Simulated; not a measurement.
# Ni4O2F4, r2SCAN: a self-consistent calculation at fixed positions

Program: an electronic-structure code (development build), plane waves with its own PAW datasets. The cell is a known structure type with other elements put in, at an estimated volume. It was generated, and needn't be a real material.

## Input

Lengths are in Å, energies in eV and positions fractional. Keys for the starting density, mixing and convergence are left out.

```yaml
crystal:
  lattice:
    - [0.0, 4.05791685, 3.15319933]
    - [0.0, -4.05791685, 3.15319933]
    - [4.0984838, 0.0, -3.15319933]
  atoms:
    - { symbol: Ni, position: [0.0, 0.0, 0.0] }
    - { symbol: Ni, position: [0.5, 0.0, 0.5] }
    - { symbol: Ni, position: [0.5, 0.0, 0.0] }
    - { symbol: Ni, position: [0.5, 0.5, 0.5] }
    - { symbol: O, position: [0.375, 0.125, 0.25] }
    - { symbol: O, position: [0.625, 0.875, 0.75] }
    - { symbol: F, position: [0.074, 0.824, 0.648] }
    - { symbol: F, position: [0.676, 0.426, 0.852] }
    - { symbol: F, position: [0.926, 0.176, 0.352] }
    - { symbol: F, position: [0.324, 0.574, 0.148] }
kpoints:
  mp_grid: { grid: [4, 4, 5], shift: [0.5, 0.5, 0.0] }
magnetization:
  spin_polarized: false
scf:
  occupations: { method: fermi_dirac }
  lower_state_search: "off"
hamiltonian:
  pseudopotentials: { kind: paw }
  xc: r2scan
basis:
  ecutwfc: 500
```

## Result

- Free energy: -27750.6788 eV per cell, -2775.0679 eV per atom (its zero depends on the PAW datasets)
- Energy extrapolated to zero smearing: -27750.6691 eV per cell
- Valence electrons: 112
- k-points at the start of the run: 26
- Spin: not polarised

Electrons near each atom are the smooth valence density's integral over a sphere (radii in Å: Ni 1.38, O 0.95, F 0.96). The spheres may overlap, only waves up to 11 Å⁻¹ are summed, and the values aren't ionic charges.

| Atom | Electrons |
|---|---|
| Ni 1 | 19.56 |
| Ni 2 | 19.56 |
| Ni 3 | 19.56 |
| Ni 4 | 19.56 |
| O 5 | 6.37 |
| O 6 | 6.37 |
| F 7 | 6.72 |
| F 8 | 6.72 |
| F 9 | 6.72 |
| F 10 | 6.72 |

Long-wave Fourier components of the smooth valence density, as its integral over the cell times exp(-iG·r), in electrons:

| h k l | d, Å | Re | Im |
|---|---|---|---|
| 0 1 0 | 4.256 | 32.3 | 0.00 |
| 0 1 -1 | 4.256 | 32.3 | 0.00 |
| 1 0 0 | 4.256 | -32.3 | 0.00 |
| 1 0 -1 | 4.256 | 32.3 | 0.00 |
| 1 -1 1 | 2.884 | 8.37 | 0.00 |
| 1 -1 -1 | 2.884 | -8.37 | 0.00 |
| 1 1 0 | 2.499 | 7.67 | 0.00 |
| 1 1 -2 | 2.499 | -7.67 | 0.00 |
| 0 2 -1 | 2.490 | 26.9 | 0.00 |
| 2 0 -1 | 2.490 | -26.9 | 0.00 |
| 0 1 1 | 2.395 | 7.72 | 0.00 |
| 0 1 -2 | 2.395 | 7.72 | 0.00 |
| 1 0 1 | 2.395 | 7.72 | 0.00 |
| 1 0 -2 | 2.395 | -7.72 | 0.00 |

This state isn't known to be the ground state.
